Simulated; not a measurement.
# Fe4Bi4O2, a composed functional: a self-consistent calculation at fixed positions

Program: an electronic-structure code (development build), plane waves with its own PAW datasets. The cell is a known structure type with other elements put in, at an estimated volume. It was generated, and needn't be a real material.

## Input

Lengths are in Å, energies in eV and positions fractional. Keys for the starting density, mixing and convergence are left out.

```yaml
crystal:
  lattice:
    - [-3.87408312, 4.99307701, 0.0]
    - [3.87408312, 0.0, 5.03984032]
    - [3.87408312, 4.99307701, 0.0]
  atoms:
    - { symbol: Fe, position: [0.5, 0.0, 0.5] }
    - { symbol: Fe, position: [0.5, 0.0, 0.0] }
    - { symbol: Fe, position: [0.0, 0.5, 0.5] }
    - { symbol: Fe, position: [0.5, 0.5, 0.5] }
    - { symbol: Bi, position: [0.32412, 0.64824, 0.92588] }
    - { symbol: Bi, position: [0.92588, 0.85176, 0.32412] }
    - { symbol: Bi, position: [0.67588, 0.35176, 0.07412] }
    - { symbol: Bi, position: [0.07412, 0.14824, 0.67588] }
    - { symbol: O, position: [0.625, 0.25, 0.625] }
    - { symbol: O, position: [0.375, 0.75, 0.375] }
kpoints:
  mp_grid: { grid: [4, 4, 4], shift: [0.0, 0.0, 0.0] }
magnetization:
  spin_polarized: false
scf:
  occupations: { method: fermi_dirac }
  lower_state_search: "off"
hamiltonian:
  pseudopotentials: { kind: paw }
  xc: { exchange: r2scan, correlation: pbe }
basis:
  ecutwfc: 500
```

## Result

- Free energy: -68702.7454 eV per cell, -6870.2745 eV per atom (its zero depends on the PAW datasets)
- Energy extrapolated to zero smearing: -68702.5066 eV per cell
- Valence electrons: 136
- k-points at the start of the run: 18
- Spin: not polarised

Electrons near each atom are the smooth valence density's integral over a sphere (radii in Å: Fe 1.40, Bi 1.40, O 0.95). The spheres may overlap, only waves up to 11 Å⁻¹ are summed, and the values aren't ionic charges.

| Atom | Electrons |
|---|---|
| Fe 1 | 16.00 |
| Fe 2 | 16.00 |
| Fe 3 | 16.00 |
| Fe 4 | 16.00 |
| Bi 5 | 12.98 |
| Bi 6 | 12.98 |
| Bi 7 | 12.98 |
| Bi 8 | 12.98 |
| O 9 | 5.70 |
| O 10 | 5.70 |

Long-wave Fourier components of the smooth valence density, as its integral over the cell times exp(-iG·r), in electrons:

| h k l | d, Å | Re | Im |
|---|---|---|---|
| 1 0 0 | 5.232 | -25.5 | 0.00 |
| 1 -1 0 | 5.232 | -25.5 | 0.00 |
| 0 0 1 | 5.232 | -25.5 | 0.00 |
| 0 1 1 | 5.232 | 25.5 | 0.00 |
| 1 -1 1 | 3.547 | -19.9 | 0.00 |
| 1 1 1 | 3.547 | 19.9 | 0.00 |
| 1 0 -1 | 3.071 | -17.1 | 0.00 |
| 1 -2 -1 | 3.071 | 17.1 | 0.00 |
| 2 -1 0 | 3.061 | 41.2 | 0.00 |
| 0 1 2 | 3.061 | -41.2 | 0.00 |
| 0 1 -1 | 2.945 | -1.29 | 0.00 |
| 0 2 1 | 2.945 | 1.29 | 0.00 |
| 1 1 0 | 2.945 | 1.29 | 0.00 |
| 1 -2 0 | 2.945 | 1.29 | 0.00 |

This state isn't known to be the ground state.
